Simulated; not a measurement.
# BeK3CsAs2, a composed functional: a self-consistent calculation at fixed positions

Program: an electronic-structure code (development build), plane waves with its own PAW datasets. The cell is a crystal's, with a point defect. It was generated, and needn't be a real material.

## Input

Lengths are in Å, energies in eV and positions fractional. Keys for the starting density, mixing and convergence are left out.

```yaml
crystal:
  lattice:
    - [2.86314, 5.156504, -0.117166]
    - [-2.912864, 5.185212, -0.088384]
    - [-0.027, -3.626896, 8.846759]
  atoms:
    - { symbol: Be, position: [0.973273, 0.020996, 0.006047] }
    - { symbol: K, position: [0.395615, 0.365017, 0.126069] }
    - { symbol: Cs, position: [0.627518, 0.622929, 0.871467] }
    - { symbol: As, position: [0.100039, 0.081857, 0.247261] }
    - { symbol: As, position: [0.949348, 0.922893, 0.783275] }
    - { symbol: K, position: [0.19686, 0.195063, 0.622038] }
    - { symbol: K, position: [0.78843, 0.779611, 0.365242] }
kpoints:
  mp_grid: { grid: [4, 4, 2], shift: [0.0, 0.0, 0.0] }
magnetization:
  spin_polarized: false
scf:
  occupations: { method: cold, width: 0.0447 }
  lower_state_search: "off"
hamiltonian:
  pseudopotentials: { kind: paw }
  xc: { exchange: r2scan, correlation: pbesol }
basis:
  ecutwfc: 500
```

## Result

- Free energy: -20171.5250 eV per cell, -2881.6464 eV per atom (its zero depends on the PAW datasets)
- Energy extrapolated to zero smearing: -20171.5250 eV per cell
- Valence electrons: 68
- k-points at the start of the run: 20
- Spin: not polarised

Electrons near each atom are the smooth valence density's integral over a sphere (radii in Å: Be 1.31, K 1.40, Cs 1.40, As 1.40). The spheres may overlap, only waves up to 11 Å⁻¹ are summed, and the values aren't ionic charges.

| Atom | Electrons |
|---|---|
| Be 1 | 2.12 |
| K 2 | 7.83 |
| Cs 3 | 6.72 |
| As 4 | 14.09 |
| As 5 | 14.21 |
| K 6 | 7.82 |
| K 7 | 7.82 |

Long-wave Fourier components of the smooth valence density, as its integral over the cell times exp(-iG·r), in electrons:

| h k l | d, Å | Re | Im |
|---|---|---|---|
| 0 0 1 | 8.773 | 4.79 | -1.08 |
| 1 1 -1 | 5.110 | 18.7 | -0.21 |
| 0 1 0 | 4.962 | 19.2 | -1.39 |
| 1 0 0 | 4.906 | 18.7 | -3.28 |
| 1 1 0 | 4.745 | 4.42 | -2.62 |
| 0 1 -1 | 4.743 | 4.53 | -0.60 |
| 1 0 -1 | 4.736 | 2.72 | -1.90 |
| 0 0 2 | 4.386 | -24.0 | 3.25 |
| 1 1 -2 | 4.146 | -12.0 | 0.75 |
| 0 1 1 | 3.992 | -12.6 | 1.17 |
| 1 0 1 | 3.937 | -11.9 | 3.52 |
| 1 0 -2 | 3.686 | 1.23 | -2.71 |
| 0 1 -2 | 3.669 | 2.68 | -4.00 |
| 1 1 1 | 3.615 | 2.70 | 7.29 |

This state isn't known to be the ground state.
